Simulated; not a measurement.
# O6F2In2, a composed functional: a self-consistent calculation at fixed positions

Program: an electronic-structure code (development build), plane waves with its own PAW datasets. The cell is a known structure type with other elements put in, then strained and with its atoms displaced. It was generated, and needn't be a real material.

## Input

Lengths are in Å, energies in eV and positions fractional. Keys for the starting density, mixing and convergence are left out.

```yaml
crystal:
  lattice:
    - [1.559571, 2.722587, -0.04755]
    - [-1.572767, 2.730205, -0.025466]
    - [-0.080326, -0.153327, 11.593255]
  atoms:
    - { symbol: O, position: [0.350099, 0.249524, 0.086411] }
    - { symbol: O, position: [0.664387, 0.678786, 0.595147] }
    - { symbol: O, position: [0.40942, 0.312445, 0.406796] }
    - { symbol: O, position: [0.655802, 0.717162, 0.912752] }
    - { symbol: O, position: [0.954721, 0.985369, 0.271059] }
    - { symbol: O, position: [0.106612, 0.971428, 0.745126] }
    - { symbol: F, position: [0.394074, 0.379222, 0.232773] }
    - { symbol: F, position: [0.737752, 0.564208, 0.759369] }
    - { symbol: In, position: [0.977753, 0.938232, 0.998391] }
    - { symbol: In, position: [0.019642, 0.032098, 0.50876] }
kpoints:
  mp_grid: { grid: [7, 7, 2], shift: [0.0, 0.0, 0.0] }
magnetization:
  spin_polarized: false
scf:
  occupations: { method: gaussian, width: 0.1518 }
  lower_state_search: "off"
hamiltonian:
  pseudopotentials: { kind: paw }
  xc: { exchange: rpbe, correlation: lyp }
basis:
  ecutwfc: 420
```

## Result

- Free energy: -16220.6949 eV per cell, -1622.0695 eV per atom (its zero depends on the PAW datasets)
- Energy extrapolated to zero smearing: -16220.6559 eV per cell
- Valence electrons: 76
- k-points at the start of the run: 50
- Spin: not polarised

Electrons near each atom are the smooth valence density's integral over a sphere (radii in Å: O 0.95, F 0.96, In 1.40). The spheres may overlap, only waves up to 11 Å⁻¹ are summed, and the values aren't ionic charges.

| Atom | Electrons |
|---|---|
| O 1 | 5.70 |
| O 2 | 5.71 |
| O 3 | 5.61 |
| O 4 | 5.79 |
| O 5 | 5.32 |
| O 6 | 5.35 |
| F 7 | 6.56 |
| F 8 | 6.55 |
| In 9 | 12.45 |
| In 10 | 12.03 |

Long-wave Fourier components of the smooth valence density, as its integral over the cell times exp(-iG·r), in electrons:

| h k l | d, Å | Re | Im |
|---|---|---|---|
| 0 0 1 | 11.589 | 0.47 | 0.97 |
| 0 0 2 | 5.795 | 7.44 | -0.48 |
| 0 0 3 | 3.863 | 0.97 | 1.17 |
| 0 0 4 | 2.897 | 20.6 | -1.83 |
| 1 1 0 | 2.726 | 9.48 | 1.05 |
| 0 1 0 | 2.722 | 8.85 | 0.78 |
| 1 0 0 | 2.710 | 6.09 | 2.00 |
| 1 1 -1 | 2.669 | -23.5 | 7.30 |
| 1 0 -1 | 2.654 | 10.5 | -3.34 |
| 0 1 -1 | 2.650 | 14.3 | 4.63 |
| 0 1 1 | 2.649 | -13.5 | 2.53 |
| 1 1 1 | 2.638 | 15.5 | 2.05 |
| 1 0 1 | 2.624 | -11.3 | 4.58 |
| 1 1 -2 | 2.492 | 3.33 | 0.07 |

This state isn't known to be the ground state.
